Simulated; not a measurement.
# NiLu, PBE with spin-orbit coupling: a self-consistent calculation at fixed positions

Program: an electronic-structure code (development build), plane waves with its own PAW datasets. The cell is a known structure type with other elements put in, then strained and with its atoms displaced. It was generated, and needn't be a real material.

## Input

Lengths are in Å, energies in eV and positions fractional. Keys for the starting density, mixing and convergence are left out.

```yaml
crystal:
  lattice:
    - [3.230171, -0.030908, 0.017941]
    - [-0.030908, 3.339588, -0.025074]
    - [0.017941, -0.025074, 3.321665]
  atoms:
    - { symbol: Ni, position: [0.975735, 0.973244, 0.958534], spin: 2, spin_axis: [0.0054, -0.00755, 0.99996] }
    - { symbol: Lu, position: [0.498638, 0.564165, 0.526036] }
kpoints:
  mp_grid: { grid: [6, 5, 5], shift: [0.0, 0.5, 0.5] }
magnetization:
  noncollinear: true
  spin_orbit: true
scf:
  occupations: { method: fermi_dirac, width: 0.0226 }
hamiltonian:
  pseudopotentials: { kind: paw_fr }
  xc: pbe
basis:
  ecutwfc: 420
```

## Result

- Free energy: -20590.2883 eV per cell, -10295.1441 eV per atom (its zero depends on the PAW datasets)
- Energy extrapolated to zero smearing: -20590.2876 eV per cell
- Valence electrons: 43
- k-points at the start of the run: 150
- Spin: spinor wavefunctions, with every site's spin moment under 0.01 μB

Electrons near each atom are the smooth valence density's integral over a sphere (radii in Å: Ni 1.38, Lu 1.40). The spheres may overlap, only waves up to 11 Å⁻¹ are summed, and the values aren't ionic charges.

| Atom | Electrons |
|---|---|
| Ni 1 | 17.65 |
| Lu 2 | 23.07 |

Long-wave Fourier components of the smooth valence density, as its integral over the cell times exp(-iG·r), in electrons:

| h k l | d, Å | Re | Im |
|---|---|---|---|
| 0 1 0 | 3.339 | -2.64 | 9.60 |
| 0 0 1 | 3.321 | -4.13 | 6.68 |
| 1 0 0 | 3.230 | -3.94 | 2.01 |
| 0 1 -1 | 2.372 | 26.0 | -4.57 |
| 1 -1 0 | 2.343 | 25.1 | 5.60 |
| 0 1 1 | 2.337 | 22.9 | -2.84 |
| 1 0 1 | 2.328 | 25.0 | 2.51 |
| 1 0 -1 | 2.303 | 25.6 | 1.18 |
| 1 1 0 | 2.300 | 24.2 | -1.79 |
| 1 -1 1 | 1.931 | -1.97 | -0.53 |
| 1 -1 -1 | 1.899 | -0.44 | -9.19 |
| 1 1 -1 | 1.893 | -1.65 | 3.31 |
| 1 1 1 | 1.889 | -1.80 | 11.7 |
| 0 2 0 | 1.669 | 15.3 | -4.33 |

This state isn't known to be the ground state.
